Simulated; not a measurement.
# F6Br2, r2SCAN: a self-consistent calculation at fixed positions

Program: an electronic-structure code (development build), plane waves with its own PAW datasets. The cell matches entry 1536698 of the Crystallography Open Database, at 1.033 times its volume per atom.

## Input

Lengths are in Å, energies in eV and positions fractional. Keys for the starting density, mixing and convergence are left out.

```yaml
crystal:
  lattice:
    - [2.686354, 3.692157, 0.0]
    - [2.686354, -3.692157, 0.0]
    - [0.0, 0.0, -6.69592]
  atoms:
    - { symbol: F, position: [0.1177, 0.8823, 0.032] }
    - { symbol: F, position: [0.8823, 0.1177, 0.532] }
    - { symbol: F, position: [0.5642, 0.4358, 0.7832] }
    - { symbol: F, position: [0.4358, 0.5642, 0.2832] }
    - { symbol: F, position: [0.2412, 0.7588, 0.6948] }
    - { symbol: F, position: [0.7588, 0.2412, 0.1948] }
    - { symbol: Br, position: [0.3415, 0.6585, 0.928] }
    - { symbol: Br, position: [0.6585, 0.3415, 0.428] }
kpoints:
  mp_grid: { grid: [4, 4, 3], shift: [0.0, 0.0, 0.0] }
magnetization:
  spin_polarized: false
scf:
  occupations: { method: fermi_dirac }
  lower_state_search: "off"
hamiltonian:
  pseudopotentials: { kind: paw }
  xc: r2scan
total_charge: 2
basis:
  ecutwfc: 500
```

## Result

- Free energy: -10434.1219 eV per cell, -1304.2652 eV per atom (its zero depends on the PAW datasets)
- Energy extrapolated to zero smearing: -10434.0180 eV per cell
- Valence electrons: 54
- k-points at the start of the run: 14
- Spin: not polarised

Electrons near each atom are the smooth valence density's integral over a sphere (radii in Å: F 0.96, Br 1.40). The spheres may overlap, only waves up to 11 Å⁻¹ are summed, and the values aren't ionic charges.

| Atom | Electrons |
|---|---|
| F 1 | 6.59 |
| F 2 | 6.59 |
| F 3 | 6.58 |
| F 4 | 6.58 |
| F 5 | 6.62 |
| F 6 | 6.62 |
| Br 7 | 6.53 |
| Br 8 | 6.53 |

Long-wave Fourier components of the smooth valence density, as its integral over the cell times exp(-iG·r), in electrons:

| h k l | d, Å | Re | Im |
|---|---|---|---|
| 0 1 0 | 4.345 | -5.83 | 0.00 |
| 1 0 0 | 4.345 | -5.83 | 0.00 |
| 1 -1 0 | 3.692 | -4.97 | 0.00 |
| 0 1 1 | 3.644 | -7.16 | 7.67 |
| 0 1 -1 | 3.644 | 7.16 | 7.67 |
| 1 0 1 | 3.644 | 7.16 | -7.67 |
| 1 0 -1 | 3.644 | -7.16 | -7.67 |
| 0 0 2 | 3.348 | -5.07 | -2.43 |
| 1 -1 1 | 3.233 | 4.63 | -7.65 |
| 1 -1 -1 | 3.233 | -4.63 | -7.65 |
| 1 1 0 | 2.686 | 33.8 | 0.00 |
| 0 1 2 | 2.652 | 13.4 | -8.49 |
| 0 1 -2 | 2.652 | 13.4 | 8.49 |
| 1 0 2 | 2.652 | 13.4 | -8.49 |

This state isn't known to be the ground state.
